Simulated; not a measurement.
# STh, a composed functional: a self-consistent calculation at fixed positions

Program: an electronic-structure code (development build), plane waves with its own PAW datasets. The cell is a known structure type with other elements put in, at an estimated volume. It was generated, and needn't be a real material.

## Input

Lengths are in Å, energies in eV and positions fractional. Keys for the starting density, mixing and convergence are left out.

```yaml
crystal:
  lattice:
    - [0.0, 2.81359, 2.81359]
    - [2.81359, 0.0, 2.81359]
    - [2.81359, 2.81359, 0.0]
  atoms:
    - { symbol: S, position: [0.5, 0.5, 0.5] }
    - { symbol: Th, position: [0.0, 0.0, 0.0] }
kpoints:
  mp_grid: { grid: [3, 3, 3], shift: [0, 0, 0] }
magnetization:
  spin_polarized: false
scf:
  occupations: { method: fermi_dirac }
hamiltonian:
  pseudopotentials: { kind: paw }
  xc:
    exchange: pbe
    correlation: pbe
    exx: { coeff: 0.261, omega: 0.185 }
basis:
  ecutwfc: 420
```

## Result

The hybrid ran on the mesh above. Its free energy and density were then corrected to a 6×6×6 mesh, by adding the change that a PBE run showed between the two meshes.

- Free energy: -14142.5294 eV per cell, -7071.2647 eV per atom (its zero depends on the PAW datasets)
- Valence electrons: 18
- k-points at the start of the run: 4
- Spin: not polarised

Electrons near each atom are the smooth valence density's integral over a sphere (radii in Å: S 1.32, Th 1.40). The spheres may overlap, only waves up to 11 Å⁻¹ are summed, and the values aren't ionic charges.

| Atom | Electrons |
|---|---|
| S 1 | 5.67 |
| Th 2 | 8.61 |

Long-wave Fourier components of the smooth valence density, as its integral over the cell times exp(-iG·r), in electrons:

| h k l | d, Å | Re | Im |
|---|---|---|---|
| 0 0 1 | 3.249 | 1.42 | 0.00 |
| 0 1 0 | 3.249 | 1.42 | 0.00 |
| 1 0 0 | 3.249 | 1.42 | 0.00 |
| 1 1 1 | 3.249 | 1.42 | 0.00 |
| 0 1 1 | 2.814 | 5.58 | 0.00 |
| 1 0 1 | 2.814 | 5.58 | 0.00 |
| 1 1 0 | 2.814 | 5.58 | 0.00 |
| 0 1 -1 | 1.990 | 1.79 | 0.00 |
| 1 0 -1 | 1.990 | 1.79 | 0.00 |
| 1 1 2 | 1.990 | 1.79 | 0.00 |
| 1 2 1 | 1.990 | 1.79 | 0.00 |
| 1 -1 0 | 1.990 | 1.79 | 0.00 |
| 2 1 1 | 1.990 | 1.79 | 0.00 |
| 0 1 2 | 1.697 | 0.03 | 0.00 |

This state isn't known to be the ground state.
